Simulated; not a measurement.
# CsCdN3O6, PBE: a self-consistent calculation at fixed positions

Program: an electronic-structure code (development build), plane waves with its own PAW datasets. The cell is a slab in vacuum. It was generated, and needn't be a real material.

## Input

Lengths are in Å, energies in eV and positions fractional. Keys for the starting density, mixing and convergence are left out.

```yaml
crystal:
  lattice:
    - [5.62264, 0.0, 0.0]
    - [-0.073972, -5.597354, 0.0]
    - [0.0, 0.0, 16.400269]
  atoms:
    - { symbol: Cs, position: [0.013028, 0.992194, 0.291549] }
    - { symbol: Cd, position: [0.505852, 0.496213, 0.124068] }
    - { symbol: "N", position: [0.005339, 0.496293, 0.125523] }
    - { symbol: "N", position: [0.507971, 0.489467, 0.290201] }
    - { symbol: "N", position: [0.507297, 0.994357, 0.124092] }
    - { symbol: O, position: [0.004368, 0.49943, 0.039607] }
    - { symbol: O, position: [0.006221, 0.496743, 0.212152] }
    - { symbol: O, position: [0.514103, 0.229023, 0.28997] }
    - { symbol: O, position: [0.513307, 0.750751, 0.291421] }
    - { symbol: O, position: [0.239258, 0.991304, 0.125053] }
    - { symbol: O, position: [0.76639, 0.994986, 0.12763] }
kpoints:
  mp_grid: { grid: [3, 3, 1], shift: [0.0, 0.0, 0.0] }
magnetization:
  spin_polarized: false
scf:
  occupations: { method: fermi_dirac }
  lower_state_search: "off"
hamiltonian:
  pseudopotentials: { kind: paw }
  xc: pbe
basis:
  ecutwfc: 420
```

## Result

- Free energy: -18457.7138 eV per cell, -1677.9740 eV per atom (its zero depends on the PAW datasets)
- Energy extrapolated to zero smearing: -18457.4279 eV per cell
- Valence electrons: 80
- k-points at the start of the run: 5
- Spin: not polarised

Electrons near each atom are the smooth valence density's integral over a sphere (radii in Å: Cs 1.40, Cd 1.40, N 1.02, O 0.95). The spheres may overlap, only waves up to 11 Å⁻¹ are summed, and the values aren't ionic charges.

| Atom | Electrons |
|---|---|
| Cs 1 | 6.69 |
| Cd 2 | 18.48 |
| N 3 | 4.99 |
| N 4 | 4.85 |
| N 5 | 4.77 |
| O 6 | 5.49 |
| O 7 | 5.53 |
| O 8 | 5.48 |
| O 9 | 5.48 |
| O 10 | 5.41 |
| O 11 | 5.47 |

Long-wave Fourier components of the smooth valence density, as its integral over the cell times exp(-iG·r), in electrons:

| h k l | d, Å | Re | Im |
|---|---|---|---|
| 0 0 1 | 16.400 | 30.1 | -61.0 |
| 0 0 2 | 8.200 | -20.7 | -33.3 |
| 1 0 0 | 5.622 | -14.6 | 0.94 |
| 0 1 0 | 5.597 | -14.6 | 0.05 |
| 0 0 3 | 5.467 | -10.6 | -10.2 |
| 1 0 1 | 5.318 | -1.84 | 13.7 |
| 1 0 -1 | 5.318 | -3.64 | -13.6 |
| 0 1 1 | 5.297 | -11.7 | 8.41 |
| 0 1 -1 | 5.297 | -11.7 | -8.50 |
| 1 0 2 | 4.637 | 7.79 | 5.62 |
| 1 0 -2 | 4.637 | 7.50 | -6.97 |
| 0 1 2 | 4.623 | -2.07 | 12.1 |
| 0 1 -2 | 4.623 | -1.92 | -12.0 |
| 0 0 4 | 4.100 | -18.1 | -16.3 |

This state isn't known to be the ground state.
